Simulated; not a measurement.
# Te2SrRu2, PBEsol: a self-consistent calculation at fixed positions

Program: an electronic-structure code (development build), plane waves with its own PAW datasets. The cell is a known structure type with other elements put in, at an estimated volume. It was generated, and needn't be a real material.

## Input

Lengths are in Å, energies in eV and positions fractional. Keys for the starting density, mixing and convergence are left out.

```yaml
crystal:
  lattice:
    - [0.0, 4.446952, 0.0]
    - [4.446952, 0.0, 0.0]
    - [2.223476, 2.223476, -6.138956]
  atoms:
    - { symbol: Te, position: [0.375, 0.375, 0.25] }
    - { symbol: Te, position: [0.625, 0.625, 0.75] }
    - { symbol: Sr, position: [0.0, 0.0, 0.0] }
    - { symbol: Ru, position: [0.75, 0.25, 0.5] }
    - { symbol: Ru, position: [0.25, 0.75, 0.5] }
kpoints:
  mp_grid: { grid: [4, 4, 3], shift: [0.0, 0.0, 0.0] }
magnetization:
  spin_polarized: false
scf:
  occupations: { method: cold, width: 0.0189 }
  lower_state_search: "off"
hamiltonian:
  pseudopotentials: { kind: paw }
  xc: pbesol
basis:
  ecutwfc: 420
```

## Result

- Free energy: -28929.4599 eV per cell, -5785.8920 eV per atom (its zero depends on the PAW datasets)
- Energy extrapolated to zero smearing: -28929.4596 eV per cell
- Valence electrons: 74
- k-points at the start of the run: 17
- Spin: not polarised

Electrons near each atom are the smooth valence density's integral over a sphere (radii in Å: Te 1.40, Sr 1.40, Ru 1.40). The spheres may overlap, only waves up to 11 Å⁻¹ are summed, and the values aren't ionic charges.

| Atom | Electrons |
|---|---|
| Te 1 | 14.24 |
| Te 2 | 14.24 |
| Sr 3 | 8.00 |
| Ru 4 | 15.03 |
| Ru 5 | 15.03 |

Long-wave Fourier components of the smooth valence density, as its integral over the cell times exp(-iG·r), in electrons:

| h k l | d, Å | Re | Im |
|---|---|---|---|
| 0 0 1 | 6.139 | -20.3 | 0.00 |
| 0 1 0 | 4.181 | -10.4 | 0.00 |
| 0 1 1 | 4.181 | -10.4 | 0.00 |
| 1 0 0 | 4.181 | -10.4 | 0.00 |
| 1 0 1 | 4.181 | -10.4 | 0.00 |
| 1 1 1 | 3.144 | 4.17 | 0.00 |
| 1 -1 0 | 3.144 | 4.13 | 0.00 |
| 0 0 2 | 3.070 | 5.19 | 0.00 |
| 0 1 2 | 3.011 | 17.8 | 0.00 |
| 0 1 -1 | 3.011 | 17.8 | 0.00 |
| 1 0 2 | 3.011 | 17.8 | 0.00 |
| 1 0 -1 | 3.011 | 17.8 | 0.00 |
| 1 1 0 | 2.799 | 22.3 | 0.00 |
| 1 1 2 | 2.799 | 22.3 | 0.00 |

This state isn't known to be the ground state.
